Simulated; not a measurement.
# NiV2Se4, a composed functional: a self-consistent calculation at fixed positions

Program: an electronic-structure code (development build), plane waves with its own PAW datasets. The cell is a slab in vacuum. It was generated, and needn't be a real material.

## Input

Lengths are in Å, energies in eV and positions fractional. Keys for the starting density, mixing and convergence are left out.

```yaml
crystal:
  lattice:
    - [11.355918, 0.0, 0.0]
    - [-0.022575, 3.324474, 0.0]
    - [0.0, 0.0, 13.977532]
  atoms:
    - { symbol: Ni, position: [0.015723, 0.255891, 0.106633] }
    - { symbol: V, position: [0.746331, 0.223007, 0.092178] }
    - { symbol: V, position: [0.260512, 0.23186, 0.12972] }
    - { symbol: Se, position: [0.643671, 0.75848, 0.039915] }
    - { symbol: Se, position: [0.384586, 0.761388, 0.170273] }
    - { symbol: Se, position: [0.102538, 0.754297, 0.034451] }
    - { symbol: Se, position: [0.907607, 0.747513, 0.176867] }
kpoints:
  mp_grid: { grid: [2, 5, 1], shift: [0.5, 0.5, 0.0] }
magnetization:
  spin_polarized: false
scf:
  occupations: { method: fermi_dirac, width: 0.0832 }
  lower_state_search: "off"
hamiltonian:
  pseudopotentials: { kind: paw }
  xc:
    exchange: { pbe: { weight: 1.0, kappa: 0.728, mu: 0.1914 } }
    correlation: { pbe: { weight: 1.0, beta: 0.0636 } }
basis:
  ecutwfc: 420
```

## Result

- Free energy: -33451.3074 eV per cell, -4778.7582 eV per atom (its zero depends on the PAW datasets)
- Energy extrapolated to zero smearing: -33451.1481 eV per cell
- Valence electrons: 108
- k-points at the start of the run: 5
- Spin: not polarised

Electrons near each atom are the smooth valence density's integral over a sphere (radii in Å: Ni 1.38, V 1.40, Se 1.40). The spheres may overlap, only waves up to 11 Å⁻¹ are summed, and the values aren't ionic charges.

| Atom | Electrons |
|---|---|
| Ni 1 | 18.23 |
| V 2 | 12.48 |
| V 3 | 12.21 |
| Se 4 | 15.42 |
| Se 5 | 15.22 |
| Se 6 | 15.27 |
| Se 7 | 15.11 |

Long-wave Fourier components of the smooth valence density, as its integral over the cell times exp(-iG·r), in electrons:

| h k l | d, Å | Re | Im |
|---|---|---|---|
| 0 0 1 | 13.977 | 78.1 | -62.2 |
| 1 0 0 | 11.356 | 20.6 | -0.64 |
| 1 0 1 | 8.814 | 12.0 | -9.63 |
| 1 0 -1 | 8.814 | 19.3 | 13.6 |
| 0 0 2 | 6.989 | 17.3 | -76.3 |
| 1 0 2 | 5.952 | 2.36 | -8.79 |
| 1 0 -2 | 5.952 | 7.31 | 23.3 |
| 2 0 0 | 5.678 | 1.97 | -2.58 |
| 2 0 1 | 5.260 | 16.0 | -18.3 |
| 2 0 -1 | 5.260 | -16.3 | -13.3 |
| 0 0 3 | 4.659 | -22.6 | -45.3 |
| 2 0 2 | 4.407 | 3.64 | -38.9 |
| 2 0 -2 | 4.407 | -10.5 | -37.1 |
| 1 0 3 | 4.311 | -0.89 | -2.93 |

This state isn't known to be the ground state.
